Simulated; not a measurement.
# Ni2F6, r2SCAN: a self-consistent calculation at fixed positions

Program: an electronic-structure code (development build), plane waves with its own PAW datasets. The cell is a known structure type with other elements put in, at an estimated volume. It was generated, and needn't be a real material.

## Input

Lengths are in Å, energies in eV and positions fractional. Keys for the starting density, mixing and convergence are left out.

```yaml
crystal:
  lattice:
    - [4.83524235, 0.0, 0.0]
    - [-2.41762067, 4.18744554, 0.0]
    - [-2.41762067, 1.39581484, 4.3891316]
  atoms:
    - { symbol: Ni, position: [0.0, 0.0, 0.0] }
    - { symbol: Ni, position: [0.5, 0.5, 0.5] }
    - { symbol: F, position: [0.8838, 0.75, 0.75] }
    - { symbol: F, position: [0.25, 0.3838, 0.75] }
    - { symbol: F, position: [0.6162, 0.1162, 0.75] }
    - { symbol: F, position: [0.1162, 0.25, 0.25] }
    - { symbol: F, position: [0.75, 0.6162, 0.25] }
    - { symbol: F, position: [0.3838, 0.8838, 0.25] }
kpoints:
  mp_grid: { grid: [5, 5, 4], shift: [0.0, 0.0, 0.0] }
magnetization:
  spin_polarized: true
scf:
  occupations: { method: fermi_dirac, width: 0.1387 }
hamiltonian:
  pseudopotentials: { kind: paw }
  xc: r2scan
basis:
  ecutwfc: 500
```

## Result

- Free energy: -16547.2032 eV per cell, -2068.4004 eV per atom (its zero depends on the PAW datasets)
- Energy extrapolated to zero smearing: -16547.1414 eV per cell
- Valence electrons: 78
- k-points at the start of the run: 33
- Spin: collinear
- Total spin moment of the cell: about 2.1 μB

Electrons near each atom are the smooth valence density's integral over a sphere (radii in Å: Ni 1.38, F 0.96). The spheres may overlap, only waves up to 11 Å⁻¹ are summed, and the values aren't ionic charges. The spin moments are the program's own, from other spheres that don't overlap.

| Atom | Electrons | Spin moment, μB |
|---|---|---|
| Ni 1 | 18.33 | 0.98 |
| Ni 2 | 18.33 | 0.98 |
| F 3 | 6.71 | 0.00 |
| F 4 | 6.71 | 0.00 |
| F 5 | 6.71 | 0.00 |
| F 6 | 6.71 | 0.00 |
| F 7 | 6.71 | 0.00 |
| F 8 | 6.71 | 0.00 |

Long-wave Fourier components of the smooth valence density, as its integral over the cell times exp(-iG·r), in electrons:

| h k l | d, Å | Re | Im |
|---|---|---|---|
| 0 1 1 | 3.533 | 32.1 | 0.00 |
| 1 -1 0 | 3.533 | 32.1 | 0.00 |
| 1 0 -1 | 3.533 | 32.1 | 0.00 |
| 0 1 -1 | 2.588 | 21.3 | 0.00 |
| 1 0 1 | 2.588 | 21.3 | 0.00 |
| 1 -1 -2 | 2.588 | 21.3 | 0.00 |
| 2 -1 -1 | 2.418 | 10.1 | 0.00 |
| 1 1 0 | 2.418 | 10.1 | 0.00 |
| 1 -2 -1 | 2.418 | 10.1 | 0.00 |
| 0 0 2 | 2.195 | -3.81 | 0.00 |
| 1 1 1 | 2.118 | -20.9 | 0.00 |
| 1 1 -1 | 2.118 | 20.9 | 0.00 |
| 1 -2 0 | 2.118 | -20.9 | 0.00 |
| 2 -1 0 | 2.118 | 20.9 | 0.00 |

This state isn't known to be the ground state.
